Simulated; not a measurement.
# Cu2Be2, PBE: a self-consistent calculation at fixed positions

Program: an electronic-structure code (development build), plane waves with its own PAW datasets. The cell is a crystal's, with a point defect. It was generated, and needn't be a real material.

## Input

Lengths are in Å, energies in eV and positions fractional. Keys for the starting density, mixing and convergence are left out.

```yaml
crystal:
  lattice:
    - [2.69371, -0.001177, -2.734974]
    - [0.016224, 2.752084, 0.017401]
    - [2.624793, 0.033625, 2.666057]
  atoms:
    - { symbol: Cu, position: [0.977422, 0.003378, 0.057203] }
    - { symbol: Be, position: [0.522114, 0.066292, 0.481694] }
    - { symbol: Be, position: [0.916761, 0.519209, 0.531754] }
    - { symbol: Cu, position: [0.451308, 0.491183, 0.997984] }
kpoints:
  mp_grid: { grid: [5, 6, 5], shift: [0.5, 0.5, 0.0] }
magnetization:
  spin_polarized: false
scf:
  occupations: { method: fermi_dirac }
  lower_state_search: "off"
hamiltonian:
  pseudopotentials: { kind: paw }
  xc: pbe
basis:
  ecutwfc: 420
```

## Result

- Free energy: -13435.2624 eV per cell, -3358.8156 eV per atom (its zero depends on the PAW datasets)
- Energy extrapolated to zero smearing: -13435.2396 eV per cell
- Valence electrons: 42
- k-points at the start of the run: 75
- Spin: not polarised

Electrons near each atom are the smooth valence density's integral over a sphere (radii in Å: Cu 1.40, Be 1.31). The spheres may overlap, only waves up to 11 Å⁻¹ are summed, and the values aren't ionic charges.

| Atom | Electrons |
|---|---|
| Cu 1 | 19.11 |
| Be 2 | 2.24 |
| Be 3 | 2.19 |
| Cu 4 | 19.10 |

Long-wave Fourier components of the smooth valence density, as the integral over the cell of the density times exp(-iG·r), in electrons:

| h k l | d, Å | Re | Im |
|---|---|---|---|
| 1 0 0 | 3.838 | 0.45 | -1.90 |
| 0 0 1 | 3.740 | 28.9 | -5.32 |
| 0 1 0 | 2.752 | -0.02 | -1.24 |
| 1 0 -1 | 2.700 | -1.01 | 2.20 |
| 1 0 1 | 2.658 | 0.39 | -7.47 |
| 1 -1 0 | 2.237 | 23.8 | 4.88 |
| 1 1 0 | 2.236 | 23.5 | 5.88 |
| 0 1 1 | 2.235 | -0.85 | -5.41 |
| 0 1 -1 | 2.198 | -0.66 | 3.61 |
| 1 -1 -1 | 1.940 | 20.3 | 8.11 |
| 1 1 1 | 1.924 | 20.8 | 1.41 |
| 2 0 0 | 1.919 | 19.4 | 9.32 |
| 1 1 -1 | 1.915 | 19.9 | 8.76 |
| 1 -1 1 | 1.900 | 21.1 | 0.71 |

This state isn't known to be the ground state.
